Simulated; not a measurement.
# Ti2N2Br2, HSE06: a self-consistent calculation at fixed positions

Program: an electronic-structure code (development build), plane waves with its own PAW datasets. The cell is strained, with displaced atoms. It was generated, and needn't be a real material.

## Input

Lengths are in Å, energies in eV and positions fractional. Keys for the starting density, mixing and convergence are left out.

```yaml
crystal:
  lattice:
    - [3.837871, 0.005281, 0.021601]
    - [0.004503, 3.24932, -0.059033]
    - [0.04583, -0.146868, 8.083667]
  atoms:
    - { symbol: Ti, position: [0.011384, 0.481644, 0.070177], spin: 1.0 }
    - { symbol: Ti, position: [0.507262, 0.002563, 0.924946], spin: 1.0 }
    - { symbol: "N", position: [0.99002, 0.008369, 0.950763], spin: 0.0 }
    - { symbol: "N", position: [0.508521, 0.502116, 0.049548], spin: 0.0 }
    - { symbol: Br, position: [0.010195, 0.005236, 0.33237], spin: 0.0 }
    - { symbol: Br, position: [0.49863, 0.509696, 0.673169], spin: 0.0 }
kpoints:
  mp_grid: { grid: [3, 3, 1], shift: [0, 0, 0] }
magnetization:
  spin_polarized: true
scf:
  occupations: { method: fermi_dirac }
hamiltonian:
  pseudopotentials: { kind: paw }
  xc: hse06
basis:
  ecutwfc: 420
```

## Result

The hybrid ran on the mesh above. Its free energy and density were then corrected to a 5×6×3 mesh, by adding the change that a PBE run showed between the two meshes.

- Free energy: -11343.7468 eV per cell, -1890.6245 eV per atom (its zero depends on the PAW datasets)
- Valence electrons: 48
- k-points at the start of the run: 5
- Spin: collinear, with every site's spin moment under 0.01 μB

Electrons near each atom are the smooth valence density's integral over a sphere (radii in Å: Ti 1.40, N 1.02, Br 1.40). The spheres may overlap, only waves up to 11 Å⁻¹ are summed, and the values aren't ionic charges.

| Atom | Electrons |
|---|---|
| Ti 1 | 12.18 |
| Ti 2 | 12.11 |
| N 3 | 5.27 |
| N 4 | 5.22 |
| Br 5 | 6.12 |
| Br 6 | 6.14 |

Long-wave Fourier components of the smooth valence density, as the integral over the cell of the density times exp(-iG·r), in electrons:

| h k l | d, Å | Re | Im |
|---|---|---|---|
| 0 0 1 | 8.079 | 22.7 | 0.37 |
| 0 0 2 | 4.040 | 12.6 | 0.50 |
| 1 0 0 | 3.838 | -0.03 | -0.04 |
| 1 0 1 | 3.482 | -0.61 | -10.6 |
| 1 0 -1 | 3.451 | 0.58 | 11.2 |
| 0 1 0 | 3.248 | 0.05 | -1.07 |
| 0 1 -1 | 3.052 | 0.33 | -4.33 |
| 0 1 1 | 2.976 | -0.61 | 2.31 |
| 1 0 2 | 2.798 | -0.05 | -2.56 |
| 1 0 -2 | 2.767 | 1.02 | 3.17 |
| 0 0 3 | 2.693 | 11.2 | -0.13 |
| 0 1 -2 | 2.577 | 0.03 | -17.6 |
| 0 1 2 | 2.487 | -0.36 | 15.3 |
| 1 1 0 | 2.483 | -2.60 | -0.34 |

This state isn't known to be the ground state. A hybrid can settle in a wrong state on a partly filled d or f shell, so these values are doubtful.
